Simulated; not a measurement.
# TeCl2NH3, Hartree-Fock: a self-consistent calculation at fixed positions

Program: an electronic-structure code (development build), plane waves with its own PAW datasets. The system is an isolated atom, molecule or cluster in a periodic box.

## Input

Lengths are in Å, energies in eV and positions fractional. Keys for the starting density, mixing and convergence are left out.

```yaml
crystal:
  lattice:
    - [12.711279, 0.0, 0.0]
    - [0.0, 10.732162, 0.0]
    - [0.0, 0.0, 12.934227]
  atoms:
    - { symbol: Te, position: [0.532585046, 0.572405678, 0.44619969] }
    - { symbol: Cl, position: [0.36101886, 0.534818491, 0.395094854] }
    - { symbol: Cl, position: [0.63898114, 0.435424536, 0.354795958] }
    - { symbol: "N", position: [0.540654225, 0.519157383, 0.598576094] }
    - { symbol: H, position: [0.519477522, 0.427594322, 0.607566171] }
    - { symbol: H, position: [0.616490055, 0.526948317, 0.626459989] }
    - { symbol: H, position: [0.49228992, 0.569356107, 0.645204042] }
kpoints:
  mp_grid: { grid: [1, 1, 1], shift: [0, 0, 0] }
magnetization:
  spin_polarized: false
scf:
  occupations: { method: fermi_dirac }
hamiltonian:
  pseudopotentials: { kind: paw }
  xc: hf
basis:
  ecutwfc: 420
```

## Result

- Free energy: -9468.9213 eV per cell, -1352.7030 eV per atom (its zero depends on the PAW datasets)
- Valence electrons: 38
- k-points at the start of the run: 1
- Spin: not polarised

Electrons near each atom are the smooth valence density's integral over a sphere (radii in Å: Te 1.40, Cl 1.28, N 1.02, H 0.66). The spheres may overlap, only waves up to 11 Å⁻¹ are summed, and the values aren't ionic charges.

| Atom | Electrons |
|---|---|
| Te 1 | 14.17 |
| Cl 2 | 6.30 |
| Cl 3 | 6.31 |
| N 4 | 5.59 |
| H 5 | 0.94 |
| H 6 | 0.93 |
| H 7 | 0.96 |

Long-wave Fourier components of the smooth valence density, as its integral over the cell times exp(-iG·r), in electrons:

| h k l | d, Å | Re | Im |
|---|---|---|---|
| 0 0 1 | 12.934 | -30.0 | -10.3 |
| 1 0 0 | 12.711 | -30.9 | 4.98 |
| 0 1 0 | 10.732 | -33.6 | 6.03 |
| 1 0 1 | 9.066 | 25.8 | 3.22 |
| 1 0 -1 | 9.066 | 24.2 | -9.86 |
| 0 1 1 | 8.259 | 26.9 | 2.73 |
| 0 1 -1 | 8.259 | 26.1 | -14.8 |
| 1 1 0 | 8.200 | 28.9 | -10.2 |
| 1 -1 0 | 8.200 | 25.6 | 1.95 |
| 1 1 1 | 6.926 | -23.9 | 1.23 |
| 1 1 -1 | 6.926 | -21.5 | 15.9 |
| 1 -1 1 | 6.926 | -21.0 | -6.64 |
| 1 -1 -1 | 6.926 | -21.7 | 0.41 |
| 0 0 2 | 6.467 | 12.3 | 14.1 |

This state isn't known to be the ground state.
